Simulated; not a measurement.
# Ce4Ni4Sb4, r2SCAN: a self-consistent calculation at fixed positions

Program: an electronic-structure code (development build), plane waves with its own PAW datasets. The cell is a known structure type with other elements put in, at an estimated volume. It was generated, and needn't be a real material.

## Input

Lengths are in Å, energies in eV and positions fractional. Keys for the starting density, mixing and convergence are left out.

```yaml
crystal:
  lattice:
    - [7.338192, 0.0, 0.0]
    - [0.0, 4.569672, 0.0]
    - [0.0, 0.0, 7.775468]
  atoms:
    - { symbol: Ce, position: [0.01156, 0.25, 0.69966] }
    - { symbol: Ce, position: [0.48844, 0.75, 0.19966] }
    - { symbol: Ce, position: [0.51156, 0.25, 0.80034] }
    - { symbol: Ce, position: [0.98844, 0.75, 0.30034] }
    - { symbol: Ni, position: [0.30272, 0.25, 0.41656] }
    - { symbol: Ni, position: [0.19728, 0.75, 0.91656] }
    - { symbol: Ni, position: [0.80272, 0.25, 0.08344] }
    - { symbol: Ni, position: [0.69728, 0.75, 0.58344] }
    - { symbol: Sb, position: [0.18919, 0.25, 0.08955] }
    - { symbol: Sb, position: [0.31081, 0.75, 0.58955] }
    - { symbol: Sb, position: [0.68919, 0.25, 0.41045] }
    - { symbol: Sb, position: [0.81081, 0.75, 0.91045] }
kpoints:
  mp_grid: { grid: [3, 4, 3], shift: [0.5, 0.5, 0.5] }
magnetization:
  spin_polarized: false
scf:
  occupations: { method: fermi_dirac, width: 0.0747 }
  lower_state_search: standard
hamiltonian:
  pseudopotentials: { kind: paw }
  xc: r2scan
basis:
  ecutwfc: 500
```

## Result

- Free energy: -75745.6564 eV per cell, -6312.1380 eV per atom (its zero depends on the PAW datasets)
- Energy extrapolated to zero smearing: -75745.4001 eV per cell
- Valence electrons: 180
- k-points at the start of the run: 8
- Spin: not polarised

Electrons near each atom are the smooth valence density's integral over a sphere (radii in Å: Ce 1.40, Ni 1.38, Sb 1.40). The spheres may overlap, only waves up to 11 Å⁻¹ are summed, and the values aren't ionic charges.

| Atom | Electrons |
|---|---|
| Ce 1 | 9.33 |
| Ce 2 | 9.33 |
| Ce 3 | 9.33 |
| Ce 4 | 9.33 |
| Ni 5 | 17.59 |
| Ni 6 | 17.59 |
| Ni 7 | 17.59 |
| Ni 8 | 17.59 |
| Sb 9 | 13.34 |
| Sb 10 | 13.34 |
| Sb 11 | 13.34 |
| Sb 12 | 13.34 |

Long-wave Fourier components of the smooth valence density, as the integral over the cell of the density times exp(-iG·r), in electrons:

| h k l | d, Å | Re | Im |
|---|---|---|---|
| 1 0 1 | 5.337 | 23.5 | 0.00 |
| 1 0 -1 | 5.337 | 23.5 | 0.00 |
| 0 1 1 | 3.940 | -28.5 | 0.00 |
| 0 1 -1 | 3.940 | 28.5 | 0.00 |
| 0 0 2 | 3.888 | 27.7 | 0.00 |
| 2 0 0 | 3.669 | -52.8 | 0.00 |
| 1 1 1 | 3.471 | 17.0 | 0.00 |
| 1 1 -1 | 3.471 | 17.0 | 0.00 |
| 1 -1 1 | 3.471 | -17.0 | 0.00 |
| 1 -1 -1 | 3.471 | -17.0 | 0.00 |
| 1 0 2 | 3.435 | 13.5 | 0.00 |
| 1 0 -2 | 3.435 | -13.5 | 0.00 |
| 2 0 1 | 3.318 | 6.28 | 0.00 |
| 2 0 -1 | 3.318 | -6.28 | 0.00 |

This state isn't known to be the ground state. Spin polarisation was switched off, and a magnetic state may lie much lower.
